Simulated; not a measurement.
# Au2F12Y, a composed functional: a self-consistent calculation at fixed positions

Program: an electronic-structure code (development build), plane waves with its own PAW datasets. The cell is a slab in vacuum. It was generated, and needn't be a real material.

## Input

Lengths are in Å, energies in eV and positions fractional. Keys for the starting density, mixing and convergence are left out.

```yaml
crystal:
  lattice:
    - [4.905918, 0.0, 0.0]
    - [0.066148, -4.836139, 0.0]
    - [0.0, 0.0, 23.31597675]
  atoms:
    - { symbol: Au, position: [0.00042, 0.415502, 0.63493575] }
    - { symbol: Au, position: [0.496446, 0.931372, 0.44157063] }
    - { symbol: F, position: [0.756847, 0.671089, 0.62698133] }
    - { symbol: F, position: [0.222394, 0.689838, 0.44339964] }
    - { symbol: F, position: [0.27435, 0.142818, 0.62642352] }
    - { symbol: F, position: [0.779483, 0.212197, 0.44023147] }
    - { symbol: F, position: [0.008312, 0.439583, 0.5569059] }
    - { symbol: F, position: [0.481814, 0.966574, 0.51811416] }
    - { symbol: F, position: [0.947065, 0.481338, 0.37044475] }
    - { symbol: F, position: [0.441592, 0.960435, 0.36455689] }
    - { symbol: "Y", position: [0.014798, 0.938198, 0.53165371] }
    - { symbol: F, position: [0.739081, 0.177067, 0.63544311] }
    - { symbol: F, position: [0.759554, 0.68113, 0.43257908] }
    - { symbol: F, position: [0.252138, 0.687271, 0.63213969] }
    - { symbol: F, position: [0.224909, 0.216651, 0.44102824] }
kpoints:
  mp_grid: { grid: [4, 4, 1], shift: [0.5, 0.5, 0.0] }
magnetization:
  spin_polarized: false
scf:
  occupations: { method: fermi_dirac, width: 0.0157 }
  lower_state_search: "off"
hamiltonian:
  pseudopotentials: { kind: paw }
  xc: { exchange: r2scan, correlation: pbe }
efield:
  axis: 3
  dipole_correction: true
basis:
  ecutwfc: 500
```

## Result

- Free energy: -39881.0579 eV per cell, -2658.7372 eV per atom (its zero depends on the PAW datasets)
- Energy extrapolated to zero smearing: -39881.0472 eV per cell
- Valence electrons: 133
- k-points at the start of the run: 8
- Spin: not polarised

Electrons near each atom are the smooth valence density's integral over a sphere (radii in Å: Au 1.40, F 0.96, Y 1.40). The spheres may overlap, only waves up to 11 Å⁻¹ are summed, and the values aren't ionic charges.

| Atom | Electrons |
|---|---|
| Au 1 | 19.98 |
| Au 2 | 19.73 |
| F 3 | 6.93 |
| F 4 | 6.82 |
| F 5 | 6.79 |
| F 6 | 6.70 |
| F 7 | 6.90 |
| F 8 | 6.90 |
| F 9 | 6.47 |
| F 10 | 6.72 |
| Y 11 | 8.40 |
| F 12 | 6.90 |
| F 13 | 6.83 |
| F 14 | 6.83 |
| F 15 | 6.74 |

Long-wave Fourier components of the smooth valence density, as its integral over the cell times exp(-iG·r), in electrons:

| h k l | d, Å | Re | Im |
|---|---|---|---|
| 0 0 1 | 23.316 | -108 | 12.3 |
| 0 0 2 | 11.658 | 49.0 | -10.6 |
| 0 0 3 | 7.772 | 10.2 | -7.75 |
| 0 0 4 | 5.829 | -39.4 | 31.9 |
| 1 0 0 | 4.905 | 10.2 | -2.34 |
| 0 1 0 | 4.836 | 6.67 | 1.14 |
| 1 0 1 | 4.800 | -5.36 | 19.9 |
| 1 0 -1 | 4.800 | -6.17 | -15.0 |
| 0 1 1 | 4.735 | -1.84 | -15.6 |
| 0 1 -1 | 4.735 | -18.0 | 9.86 |
| 0 0 5 | 4.663 | 32.3 | -45.6 |
| 1 0 2 | 4.521 | -5.31 | -28.7 |
| 1 0 -2 | 4.521 | -3.32 | 23.4 |
| 0 1 2 | 4.467 | 5.62 | 24.8 |

This state isn't known to be the ground state.
